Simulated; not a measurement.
# Sn2As2, RPBE: a self-consistent calculation at fixed positions

Program: an electronic-structure code (development build), plane waves with its own PAW datasets. The cell is a crystal's, with a point defect. It was generated, and needn't be a real material.

## Input

Lengths are in Å, energies in eV and positions fractional. Keys for the starting density, mixing and convergence are left out.

```yaml
crystal:
  lattice:
    - [2.148545, 3.638809, 0.012286]
    - [-2.142662, 3.635412, -0.006153]
    - [0.037115, -2.417236, 8.914484]
  atoms:
    - { symbol: Sn, position: [0.218575, 0.106647, 0.598444] }
    - { symbol: Sn, position: [0.823397, 0.847264, 0.353478] }
    - { symbol: As, position: [0.490233, 0.392489, 0.230324] }
    - { symbol: As, position: [0.542899, 0.630351, 0.84135] }
kpoints:
  mp_grid: { grid: [5, 5, 2], shift: [0.5, 0.0, 0.5] }
magnetization:
  spin_polarized: false
scf:
  occupations: { method: fermi_dirac }
  lower_state_search: "off"
hamiltonian:
  pseudopotentials: { kind: paw }
  xc: rpbe
basis:
  ecutwfc: 420
```

## Result

- Free energy: -21787.5131 eV per cell, -5446.8783 eV per atom (its zero depends on the PAW datasets)
- Energy extrapolated to zero smearing: -21787.4652 eV per cell
- Valence electrons: 58
- k-points at the start of the run: 25
- Spin: not polarised

Electrons near each atom are the smooth valence density's integral over a sphere (radii in Å: Sn 1.40, As 1.40). The spheres may overlap, only waves up to 11 Å⁻¹ are summed, and the values aren't ionic charges.

| Atom | Electrons |
|---|---|
| Sn 1 | 12.02 |
| Sn 2 | 12.29 |
| As 3 | 13.98 |
| As 4 | 13.53 |

Long-wave Fourier components of the smooth valence density, as its integral over the cell times exp(-iG·r), in electrons:

| h k l | d, Å | Re | Im |
|---|---|---|---|
| 0 0 1 | 8.916 | -8.88 | -4.93 |
| 0 0 2 | 4.458 | -16.2 | 8.36 |
| 1 0 0 | 3.668 | -16.0 | 1.50 |
| 0 1 0 | 3.655 | -3.70 | 3.00 |
| 1 1 -1 | 3.603 | -17.1 | 0.18 |
| 0 1 -1 | 3.566 | -9.96 | 1.28 |
| 1 0 -1 | 3.557 | -19.8 | 3.99 |
| 1 1 0 | 3.511 | 4.76 | -2.33 |
| 1 0 1 | 3.248 | -2.37 | 3.52 |
| 0 1 1 | 3.224 | -17.6 | 5.53 |
| 1 1 -2 | 3.193 | -5.32 | -9.71 |
| 0 1 -2 | 3.049 | 30.9 | 5.43 |
| 1 0 -2 | 3.030 | 30.6 | -0.80 |
| 1 1 1 | 3.010 | 32.8 | -4.97 |

This state isn't known to be the ground state.
